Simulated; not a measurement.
# Ba2CaMoO6, r2SCAN: a self-consistent calculation at fixed positions

Program: an electronic-structure code (development build), plane waves with its own PAW datasets. The cell is strained, with displaced atoms. It was generated, and needn't be a real material.

## Input

Lengths are in Å, energies in eV and positions fractional. Keys for the starting density, mixing and convergence are left out.

```yaml
crystal:
  lattice:
    - [-0.053733, 4.072893, 3.74057]
    - [4.155127, -0.214438, 3.901274]
    - [4.237115, 4.315587, -0.296427]
  atoms:
    - { symbol: Ba, position: [0.239732, 0.253215, 0.252641] }
    - { symbol: Ba, position: [0.750003, 0.749069, 0.750802] }
    - { symbol: Ca, position: [0.995738, 0.006243, 0.997567] }
    - { symbol: Mo, position: [0.497016, 0.496418, 0.503361] }
    - { symbol: O, position: [0.728601, 0.269022, 0.274323] }
    - { symbol: O, position: [0.267288, 0.729352, 0.274872] }
    - { symbol: O, position: [0.269307, 0.724919, 0.729877] }
    - { symbol: O, position: [0.737168, 0.262394, 0.728255] }
    - { symbol: O, position: [0.268779, 0.271086, 0.729396] }
    - { symbol: O, position: [0.727655, 0.733597, 0.268851] }
kpoints:
  mp_grid: { grid: [4, 4, 4], shift: [0.5, 0.5, 0.5] }
magnetization:
  spin_polarized: false
scf:
  occupations: { method: fermi_dirac, width: 0.016 }
  lower_state_search: "off"
hamiltonian:
  pseudopotentials: { kind: paw }
  xc: r2scan
basis:
  ecutwfc: 500
```

## Result

- Free energy: -22142.6313 eV per cell, -2214.2631 eV per atom (its zero depends on the PAW datasets)
- Energy extrapolated to zero smearing: -22142.6313 eV per cell
- Valence electrons: 80
- k-points at the start of the run: 32
- Spin: not polarised

Electrons near each atom are the smooth valence density's integral over a sphere (radii in Å: Ba 1.40, Ca 1.40, Mo 1.40, O 0.95). The spheres may overlap, only waves up to 11 Å⁻¹ are summed, and the values aren't ionic charges.

| Atom | Electrons |
|---|---|
| Ba 1 | 7.36 |
| Ba 2 | 7.36 |
| Ca 3 | 8.89 |
| Mo 4 | 13.88 |
| O 5 | 5.75 |
| O 6 | 5.72 |
| O 7 | 5.75 |
| O 8 | 5.72 |
| O 9 | 5.84 |
| O 10 | 5.79 |

Long-wave Fourier components of the smooth valence density, as its integral over the cell times exp(-iG·r), in electrons:

| h k l | d, Å | Re | Im |
|---|---|---|---|
| 0 0 1 | 5.041 | -7.57 | 0.35 |
| 0 1 0 | 4.908 | -7.02 | -0.55 |
| 1 0 0 | 4.659 | -6.20 | 0.04 |
| 1 1 1 | 4.572 | -7.32 | -0.18 |
| 1 0 1 | 4.281 | 16.8 | 0.40 |
| 0 1 1 | 4.221 | 16.9 | 0.06 |
| 1 1 0 | 3.950 | 16.7 | 0.47 |
| 0 1 -1 | 3.077 | 11.8 | 0.20 |
| 1 1 2 | 3.012 | 11.6 | 0.27 |
| 1 -1 0 | 3.000 | 11.3 | 1.33 |
| 1 0 -1 | 2.932 | 11.0 | 0.38 |
| 1 2 1 | 2.838 | 10.4 | 0.24 |
| 2 1 1 | 2.756 | 9.75 | 0.84 |
| 1 0 2 | 2.656 | -0.63 | 0.33 |

This state isn't known to be the ground state.
